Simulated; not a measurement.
# Si2Ca4, r2SCAN: a self-consistent calculation at fixed positions

Program: an electronic-structure code (development build), plane waves with its own PAW datasets. The cell is a known structure type with other elements put in, then strained and with its atoms displaced. It was generated, and needn't be a real material.

## Input

Lengths are in Å, energies in eV and positions fractional. Keys for the starting density, mixing and convergence are left out.

```yaml
crystal:
  lattice:
    - [-0.030797, -0.042649, 5.887658]
    - [5.109631, -3.072064, 2.938976]
    - [5.035775, 2.894802, -2.992177]
  atoms:
    - { symbol: Si, position: [0.237691, 0.991294, 0.988742] }
    - { symbol: Si, position: [0.742523, 0.002635, 0.998876] }
    - { symbol: Ca, position: [0.21528, 0.901368, 0.33024] }
    - { symbol: Ca, position: [0.786899, 0.087333, 0.665986] }
    - { symbol: Ca, position: [0.270691, 0.341258, 0.89846] }
    - { symbol: Ca, position: [0.72612, 0.668469, 0.091051] }
kpoints:
  mp_grid: { grid: [4, 4, 4], shift: [0.0, 0.0, 0.0] }
magnetization:
  spin_polarized: false
scf:
  occupations: { method: gaussian, width: 0.1832 }
  lower_state_search: "off"
hamiltonian:
  pseudopotentials: { kind: paw }
  xc: r2scan
basis:
  ecutwfc: 500
```

## Result

- Free energy: -8555.6722 eV per cell, -1425.9454 eV per atom (its zero depends on the PAW datasets)
- Energy extrapolated to zero smearing: -8555.6491 eV per cell
- Valence electrons: 48
- k-points at the start of the run: 36
- Spin: not polarised

Electrons near each atom are the smooth valence density's integral over a sphere (radii in Å: Si 1.40, Ca 1.40). The spheres may overlap, only waves up to 11 Å⁻¹ are summed, and the values aren't ionic charges.

| Atom | Electrons |
|---|---|
| Si 1 | 3.95 |
| Si 2 | 3.97 |
| Ca 3 | 8.90 |
| Ca 4 | 8.95 |
| Ca 5 | 8.76 |
| Ca 6 | 8.85 |

Long-wave Fourier components of the smooth valence density, as its integral over the cell times exp(-iG·r), in electrons:

| h k l | d, Å | Re | Im |
|---|---|---|---|
| 0 1 0 | 5.194 | 10.9 | 0.84 |
| 1 0 -1 | 5.115 | 0.87 | 0.03 |
| 0 1 1 | 5.070 | 7.88 | 0.40 |
| 1 1 0 | 5.067 | -0.48 | 0.59 |
| 0 0 1 | 5.036 | 10.9 | 0.56 |
| 1 1 -1 | 4.206 | -0.40 | 0.27 |
| 1 0 0 | 4.144 | 1.25 | -0.01 |
| 1 2 0 | 3.265 | 23.2 | 0.23 |
| 1 -1 -1 | 3.261 | 23.3 | -0.55 |
| 1 0 -2 | 3.210 | -22.8 | 1.00 |
| 1 1 1 | 3.159 | -22.5 | -0.55 |
| 0 2 1 | 2.981 | -0.99 | 1.01 |
| 0 1 -1 | 2.961 | -18.2 | 0.38 |
| 1 -1 -2 | 2.945 | 0.61 | 0.28 |

This state isn't known to be the ground state.
